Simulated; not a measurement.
# Cs2InNaF6, PBE: a self-consistent calculation at fixed positions

Program: an electronic-structure code (development build), plane waves with its own PAW datasets. The cell matches entry 1539079 of the Crystallography Open Database, at 0.995 times its volume per atom.

## Input

Lengths are in Å, energies in eV and positions fractional. Keys for the starting density, mixing and convergence are left out.

```yaml
crystal:
  lattice:
    - [0.0, 4.444835, 4.444835]
    - [4.444835, 0.0, 4.444835]
    - [4.444835, 4.444835, 0.0]
  atoms:
    - { symbol: Cs, position: [0.25, 0.25, 0.25] }
    - { symbol: Cs, position: [0.75, 0.75, 0.75] }
    - { symbol: In, position: [0.0, 0.0, 0.0] }
    - { symbol: Na, position: [0.5, 0.5, 0.5] }
    - { symbol: F, position: [0.771, 0.229, 0.229] }
    - { symbol: F, position: [0.229, 0.771, 0.229] }
    - { symbol: F, position: [0.229, 0.771, 0.771] }
    - { symbol: F, position: [0.771, 0.229, 0.771] }
    - { symbol: F, position: [0.229, 0.229, 0.771] }
    - { symbol: F, position: [0.771, 0.771, 0.229] }
kpoints:
  mp_grid: { grid: [4, 4, 4], shift: [0.0, 0.0, 0.0] }
magnetization:
  spin_polarized: false
scf:
  occupations: { method: fermi_dirac }
  lower_state_search: "off"
hamiltonian:
  pseudopotentials: { kind: paw }
  xc: pbe
basis:
  ecutwfc: 420
```

## Result

- Free energy: -23286.3780 eV per cell, -2328.6378 eV per atom (its zero depends on the PAW datasets)
- Energy extrapolated to zero smearing: -23286.3780 eV per cell
- Valence electrons: 82
- k-points at the start of the run: 8
- Spin: not polarised

Electrons near each atom are the smooth valence density's integral over a sphere (radii in Å: Cs 1.40, In 1.40, Na 1.40, F 0.96). The spheres may overlap, only waves up to 11 Å⁻¹ are summed, and the values aren't ionic charges.

| Atom | Electrons |
|---|---|
| Cs 1 | 6.71 |
| Cs 2 | 6.71 |
| In 3 | 11.97 |
| Na 4 | 8.27 |
| F 5 | 6.72 |
| F 6 | 6.72 |
| F 7 | 6.72 |
| F 8 | 6.72 |
| F 9 | 6.72 |
| F 10 | 6.72 |

Long-wave Fourier components of the smooth valence density, as its integral over the cell times exp(-iG·r), in electrons:

| h k l | d, Å | Re | Im |
|---|---|---|---|
| 0 0 1 | 5.133 | 7.62 | 0.00 |
| 0 1 0 | 5.133 | 7.62 | 0.00 |
| 1 0 0 | 5.133 | 7.62 | 0.00 |
| 1 1 1 | 5.133 | 7.62 | 0.00 |
| 0 1 1 | 4.445 | 19.8 | 0.00 |
| 1 0 1 | 4.445 | 19.8 | 0.00 |
| 1 1 0 | 4.445 | 19.8 | 0.00 |
| 1 2 1 | 3.143 | 10.6 | 0.00 |
| 2 1 1 | 3.143 | 10.6 | 0.00 |
| 0 1 -1 | 3.143 | 10.6 | 0.00 |
| 1 0 -1 | 3.143 | 10.6 | 0.00 |
| 1 1 2 | 3.143 | 10.6 | 0.00 |
| 1 -1 0 | 3.143 | 10.6 | 0.00 |
| 0 1 2 | 2.680 | -0.80 | 0.00 |

This state isn't known to be the ground state.
